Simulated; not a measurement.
# RhHf, r2SCAN: a self-consistent calculation at fixed positions

Program: an electronic-structure code (development build), plane waves with its own PAW datasets. The cell is strained, with displaced atoms. It was generated, and needn't be a real material.

## Input

Lengths are in Å, energies in eV and positions fractional. Keys for the starting density, mixing and convergence are left out.

```yaml
crystal:
  lattice:
    - [3.191521, 0.003126, 0.021684]
    - [0.003126, 3.169955, 0.006047]
    - [0.021684, 0.006047, 3.239433]
  atoms:
    - { symbol: Rh, position: [0.526629, 0.498167, 0.499345] }
    - { symbol: Hf, position: [0.003378, 0.021319, 0.00257] }
kpoints:
  mp_grid: { grid: [6, 6, 6], shift: [0.5, 0.0, 0.5] }
magnetization:
  spin_polarized: false
scf:
  occupations: { method: fermi_dirac, width: 0.0549 }
  lower_state_search: "off"
hamiltonian:
  pseudopotentials: { kind: paw }
  xc: r2scan
basis:
  ecutwfc: 500
```

## Result

- Free energy: -22149.9614 eV per cell, -11074.9807 eV per atom (its zero depends on the PAW datasets)
- Energy extrapolated to zero smearing: -22149.9466 eV per cell
- Valence electrons: 43
- k-points at the start of the run: 108
- Spin: not polarised

Electrons near each atom are the smooth valence density's integral over a sphere (radii in Å: Rh 1.40, Hf 1.40). The spheres may overlap, only waves up to 11 Å⁻¹ are summed, and the values aren't ionic charges.

| Atom | Electrons |
|---|---|
| Rh 1 | 16.57 |
| Hf 2 | 24.15 |

Long-wave Fourier components of the smooth valence density, as the integral over the cell of the density times exp(-iG·r), in electrons:

| h k l | d, Å | Re | Im |
|---|---|---|---|
| 0 0 1 | 3.239 | 6.81 | -0.34 |
| 1 0 0 | 3.191 | 6.92 | 1.52 |
| 0 1 0 | 3.170 | 6.60 | -2.55 |
| 1 0 1 | 2.289 | 21.9 | -1.83 |
| 0 1 1 | 2.270 | 21.7 | -1.95 |
| 0 1 -1 | 2.261 | 21.6 | -1.57 |
| 1 0 -1 | 2.258 | 21.6 | -1.42 |
| 1 1 0 | 2.251 | 21.4 | -3.35 |
| 1 -1 0 | 2.247 | 21.4 | 0.14 |
| 1 1 1 | 1.859 | 5.20 | -1.02 |
| 1 -1 1 | 1.852 | 5.32 | 2.07 |
| 1 -1 -1 | 1.840 | 5.26 | 2.44 |
| 1 1 -1 | 1.838 | 5.22 | -0.61 |
| 0 0 2 | 1.620 | 13.5 | -0.25 |

This state isn't known to be the ground state.
